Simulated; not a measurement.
# NiAsEr, PBE +U: a self-consistent calculation at fixed positions

Program: an electronic-structure code (development build), plane waves with its own PAW datasets. The cell is a known structure type with other elements put in, then strained and with its atoms displaced. It was generated, and needn't be a real material.

## Input

Lengths are in Å, energies in eV and positions fractional. Keys for the starting density, mixing and convergence are left out.

```yaml
crystal:
  lattice:
    - [-0.009086, 3.09228, 3.092694]
    - [3.080785, 0.011373, 3.072235]
    - [3.077556, 3.068592, 0.014602]
  atoms:
    - { symbol: Ni, position: [0.496526, 0.50202, 0.500047], spin: 2.0 }
    - { symbol: As, position: [0.243943, 0.264018, 0.254678] }
    - { symbol: Er, position: [0.999065, 0.004056, 0.999638], spin: -3.0 }
kpoints:
  mp_grid: { grid: [5, 5, 5], shift: [0.5, 0.5, 0.0] }
magnetization:
  spin_polarized: true
scf:
  occupations: { method: fermi_dirac }
hamiltonian:
  pseudopotentials: { kind: paw }
  xc: pbe
  hubbard:
    projectors: all-electron-ortho-atomic
    sites:
      - { species: Er, l: f, u_eff: 3.9 }
      - { species: Ni, l: d, u_eff: 2.62 }
basis:
  ecutwfc: 420
```

## Result

- Free energy: -22783.0858 eV per cell, -7594.3619 eV per atom (its zero depends on the PAW datasets)
- Energy extrapolated to zero smearing: -22783.0582 eV per cell
- Valence electrons: 55
- k-points at the start of the run: 63
- Spin: collinear
- Total spin moment of the cell: about -2.9 μB

Electrons near each atom are the smooth valence density's integral over a sphere (radii in Å: Ni 1.38, As 1.40, Er 1.40). The spheres may overlap, only waves up to 11 Å⁻¹ are summed, and the values aren't ionic charges. The spin moments are the program's own, from other spheres that don't overlap.

| Atom | Electrons | Spin moment, μB |
|---|---|---|
| Ni 1 | 17.54 | -0.01 |
| As 2 | 14.41 | 0.01 |
| Er 3 | 20.02 | -2.86 |

Long-wave Fourier components of the smooth valence density, as its integral over the cell times exp(-iG·r), in electrons:

| h k l | d, Å | Re | Im |
|---|---|---|---|
| 1 0 0 | 3.575 | 1.63 | -11.4 |
| 1 1 1 | 3.561 | 2.08 | 10.7 |
| 0 1 0 | 3.543 | 0.19 | -11.3 |
| 0 0 1 | 3.538 | 0.84 | -11.1 |
| 0 1 1 | 3.084 | 18.3 | 0.70 |
| 1 1 0 | 3.075 | 18.2 | 0.36 |
| 1 0 1 | 3.075 | 18.2 | 0.33 |
| 2 1 1 | 2.187 | 30.2 | -0.10 |
| 1 -1 0 | 2.182 | 30.1 | 1.72 |
| 1 0 -1 | 2.179 | 30.1 | 0.82 |
| 1 2 1 | 2.175 | 30.0 | -1.81 |
| 1 1 2 | 2.173 | 30.0 | -0.92 |
| 0 1 -1 | 2.162 | 29.9 | -0.89 |
| 1 -1 -1 | 1.863 | -1.63 | 6.41 |

This state isn't known to be the ground state. An open f shell has many self-consistent states, and a run often ends in a higher one.
